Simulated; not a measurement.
# Pr2Se7SGe2K2, PBE +U: a self-consistent calculation at fixed positions

Program: an electronic-structure code (development build), plane waves with its own PAW datasets. The cell is a crystal's, with a point defect. It was generated, and needn't be a real material.

## Input

Lengths are in Å, energies in eV and positions fractional. Keys for the starting density, mixing and convergence are left out.

```yaml
crystal:
  lattice:
    - [7.025304, -0.02314, 0.002499]
    - [-0.023758, 7.180184, 0.0186]
    - [-2.878278, 0.032147, 8.769476]
  atoms:
    - { symbol: Pr, position: [0.236442, 0.933211, 0.537222], spin: 2.0 }
    - { symbol: Pr, position: [0.71166, 0.506861, 0.432154], spin: 2.0 }
    - { symbol: Se, position: [0.999902, 0.250589, 0.234579] }
    - { symbol: Se, position: [0.001114, 0.773412, 0.701393] }
    - { symbol: Se, position: [0.047162, 0.263202, 0.735264] }
    - { symbol: Se, position: [0.934531, 0.73733, 0.21226] }
    - { symbol: Se, position: [0.39627, 0.535192, 0.145852] }
    - { symbol: Se, position: [0.573194, 0.033601, 0.818988] }
    - { symbol: Se, position: [0.533813, 0.061886, 0.431546] }
    - { symbol: S, position: [0.415667, 0.563639, 0.581225] }
    - { symbol: Ge, position: [0.223632, 0.544241, 0.317688] }
    - { symbol: Ge, position: [0.74477, 0.997373, 0.67774] }
    - { symbol: K, position: [0.277601, 0.982209, 0.032525] }
    - { symbol: K, position: [0.77405, 0.45883, 0.944591] }
kpoints:
  mp_grid: { grid: [3, 3, 2], shift: [0.0, 0.5, 0.5] }
magnetization:
  spin_polarized: true
scf:
  occupations: { method: fermi_dirac }
hamiltonian:
  pseudopotentials: { kind: paw }
  xc: pbe
  hubbard:
    sites: [{ species: Pr, l: f, u_eff: 2.47 }]
    projectors: all-electron-ortho-atomic
basis:
  ecutwfc: 420
```

## Result

- Free energy: -64732.0645 eV per cell, -4623.7189 eV per atom (its zero depends on the PAW datasets)
- Energy extrapolated to zero smearing: -64732.0383 eV per cell
- Valence electrons: 190
- k-points at the start of the run: 9
- Spin: collinear
- Total spin moment of the cell: about 4.1 μB

Electrons near each atom are the smooth valence density's integral over a sphere (radii in Å: Pr 1.40, Se 1.40, S 1.32, Ge 1.40, K 1.40). The spheres may overlap, only waves up to 11 Å⁻¹ are summed, and the values aren't ionic charges. The spin moments are the program's own, from other spheres that don't overlap.

| Atom | Electrons | Spin moment, μB |
|---|---|---|
| Pr 1 | 10.36 | 2.00 |
| Pr 2 | 10.26 | 2.10 |
| Se 3 | 14.90 | -0.02 |
| Se 4 | 15.08 | -0.02 |
| Se 5 | 14.85 | -0.04 |
| Se 6 | 14.97 | -0.01 |
| Se 7 | 15.09 | -0.01 |
| Se 8 | 15.34 | -0.01 |
| Se 9 | 15.12 | -0.02 |
| S 10 | 5.27 | -0.01 |
| Ge 11 | 13.05 | 0.00 |
| Ge 12 | 13.39 | 0.00 |
| K 13 | 7.80 | 0.00 |
| K 14 | 7.84 | 0.00 |

Long-wave Fourier components of the smooth valence density, as its integral over the cell times exp(-iG·r), in electrons:

| h k l | d, Å | Re | Im |
|---|---|---|---|
| 0 0 1 | 8.770 | -21.0 | -3.31 |
| 0 1 0 | 7.180 | 8.47 | 3.66 |
| 1 0 0 | 6.676 | 13.4 | -0.53 |
| 1 0 -1 | 6.350 | 24.1 | -2.26 |
| 0 1 1 | 5.570 | -6.07 | 38.1 |
| 0 1 -1 | 5.542 | -16.7 | -45.3 |
| 1 -1 0 | 4.900 | -16.5 | 8.17 |
| 1 1 0 | 4.878 | -7.56 | 14.6 |
| 1 -1 -1 | 4.776 | 6.58 | 11.5 |
| 1 1 -1 | 4.737 | 5.15 | 1.17 |
| 1 0 1 | 4.659 | -16.2 | -0.25 |
| 0 0 2 | 4.385 | -40.5 | -11.2 |
| 1 0 -2 | 4.337 | -35.1 | 18.0 |
| 1 -1 1 | 3.909 | 9.40 | -7.52 |

This state isn't known to be the ground state. An open f shell has many self-consistent states, and a run often ends in a higher one.
